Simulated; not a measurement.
# SnZnS4Cu2, PBE: a self-consistent calculation at fixed positions

Program: an electronic-structure code (development build), plane waves with its own PAW datasets. The cell is a known structure type with other elements put in, then strained and with its atoms displaced. It was generated, and needn't be a real material.

## Input

Lengths are in Å, energies in eV and positions fractional. Keys for the starting density, mixing and convergence are left out.

```yaml
crystal:
  lattice:
    - [-0.035695, 5.55357, 0.049517]
    - [5.614855, -0.035695, -0.057089]
    - [2.846657, 2.709431, -5.419036]
  atoms:
    - { symbol: Sn, position: [0.498599, 0.486728, 0.028142] }
    - { symbol: Zn, position: [0.022248, 0.993838, 0.005078] }
    - { symbol: S, position: [0.380521, 0.386069, 0.71751] }
    - { symbol: S, position: [0.639023, 0.117703, 0.254713] }
    - { symbol: S, position: [0.896179, 0.875684, 0.760554] }
    - { symbol: S, position: [0.130733, 0.630821, 0.26921] }
    - { symbol: Cu, position: [0.731953, 0.251271, 0.503328] }
    - { symbol: Cu, position: [0.253411, 0.749977, 0.495924] }
kpoints:
  mp_grid: { grid: [4, 4, 4], shift: [0.0, 0.0, 0.0] }
magnetization:
  spin_polarized: false
scf:
  occupations: { method: tetrahedron }
  lower_state_search: "off"
hamiltonian:
  pseudopotentials: { kind: paw }
  xc: pbe
basis:
  ecutwfc: 420
```

## Result

- Free energy: -26205.0711 eV per cell, -3275.6339 eV per atom (its zero depends on the PAW datasets)
- Valence electrons: 88
- k-points at the start of the run: 36
- Spin: not polarised

Electrons near each atom are the smooth valence density's integral over a sphere (radii in Å: Sn 1.40, Zn 1.40, S 1.32, Cu 1.40). The spheres may overlap, only waves up to 11 Å⁻¹ are summed, and the values aren't ionic charges.

| Atom | Electrons |
|---|---|
| Sn 1 | 12.26 |
| Zn 2 | 11.34 |
| S 3 | 5.37 |
| S 4 | 5.45 |
| S 5 | 5.36 |
| S 6 | 5.45 |
| Cu 7 | 18.53 |
| Cu 8 | 18.71 |

Long-wave Fourier components of the smooth valence density, as its integral over the cell times exp(-iG·r), in electrons:

| h k l | d, Å | Re | Im |
|---|---|---|---|
| 0 0 1 | 5.414 | -14.3 | -2.42 |
| 0 1 1 | 5.026 | 1.38 | 1.19 |
| 1 0 0 | 4.977 | -2.67 | -1.79 |
| 0 1 0 | 4.942 | -0.77 | -0.04 |
| 1 0 1 | 4.905 | 1.86 | 1.43 |
| 1 -1 0 | 3.973 | -13.1 | -3.89 |
| 1 1 1 | 3.923 | -13.1 | -4.11 |
| 1 -1 -1 | 3.245 | 46.5 | -10.8 |
| 1 1 2 | 3.179 | 45.5 | -13.3 |
| 1 1 0 | 3.174 | 47.8 | 12.6 |
| 1 -1 1 | 3.162 | 47.0 | 8.95 |
| 0 1 2 | 3.065 | -2.44 | 2.37 |
| 1 0 -1 | 3.051 | 3.19 | -1.80 |
| 0 1 -1 | 3.008 | 0.75 | -0.95 |

This state isn't known to be the ground state.
